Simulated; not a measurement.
# F6Rb2Th, a composed functional: a self-consistent calculation at fixed positions

Program: an electronic-structure code (development build), plane waves with its own PAW datasets. The cell is strained, with displaced atoms. It was generated, and needn't be a real material.

## Input

Lengths are in Å, energies in eV and positions fractional. Keys for the starting density, mixing and convergence are left out.

```yaml
crystal:
  lattice:
    - [3.383058, 5.798683, 0.021215]
    - [-3.329638, 5.767841, -0.000953]
    - [0.012395, 0.006541, 3.820453]
  atoms:
    - { symbol: F, position: [0.2202, 0.785091, 0.489544] }
    - { symbol: F, position: [0.781893, 0.999875, 0.500551] }
    - { symbol: F, position: [0.001702, 0.2155, 0.49095] }
    - { symbol: Rb, position: [0.333047, 0.337673, 0.506729] }
    - { symbol: Rb, position: [0.662218, 0.671577, 0.501853] }
    - { symbol: F, position: [0.634374, 0.363693, 0.00235] }
    - { symbol: F, position: [0.356392, 0.994835, 0.005807] }
    - { symbol: F, position: [0.998169, 0.643219, 0.008305] }
    - { symbol: Th, position: [0.995962, 0.999763, 0.000613] }
kpoints:
  mp_grid: { grid: [3, 3, 5], shift: [0.0, 0.0, 0.0] }
magnetization:
  spin_polarized: false
scf:
  occupations: { method: fermi_dirac }
  lower_state_search: "off"
hamiltonian:
  pseudopotentials: { kind: paw }
  xc:
    exchange: { pbe: { weight: 1.0, kappa: 0.895, mu: 0.218 } }
    correlation: pbesol
basis:
  ecutwfc: 420
```

## Result

- Free energy: -24678.0614 eV per cell, -2742.0068 eV per atom (its zero depends on the PAW datasets)
- Energy extrapolated to zero smearing: -24678.0614 eV per cell
- Valence electrons: 72
- k-points at the start of the run: 23
- Spin: not polarised

Electrons near each atom are the smooth valence density's integral over a sphere (radii in Å: F 0.96, Rb 1.40, Th 1.40). The spheres may overlap, only waves up to 11 Å⁻¹ are summed, and the values aren't ionic charges.

| Atom | Electrons |
|---|---|
| F 1 | 6.75 |
| F 2 | 6.75 |
| F 3 | 6.75 |
| Rb 4 | 7.50 |
| Rb 5 | 7.51 |
| F 6 | 6.70 |
| F 7 | 6.70 |
| F 8 | 6.70 |
| Th 9 | 8.46 |

Long-wave Fourier components of the smooth valence density, as its integral over the cell times exp(-iG·r), in electrons:

| h k l | d, Å | Re | Im |
|---|---|---|---|
| 1 0 0 | 5.829 | 8.40 | -0.17 |
| 1 1 0 | 5.783 | 9.21 | -0.02 |
| 0 1 0 | 5.782 | 8.94 | 0.62 |
| 0 0 1 | 3.820 | -5.21 | -1.10 |
| 2 1 0 | 3.357 | 1.73 | 5.63 |
| 1 -1 0 | 3.356 | 3.31 | -5.41 |
| 1 2 0 | 3.330 | 3.13 | -6.40 |
| 1 0 1 | 3.206 | -0.92 | -0.55 |
| 0 1 -1 | 3.193 | -1.26 | 0.45 |
| 1 1 1 | 3.193 | -0.91 | -0.21 |
| 1 0 -1 | 3.184 | -0.23 | 0.74 |
| 1 1 -1 | 3.183 | -0.12 | 0.48 |
| 0 1 1 | 3.182 | -0.60 | -0.03 |
| 2 0 0 | 2.914 | -1.28 | 0.11 |

This state isn't known to be the ground state.
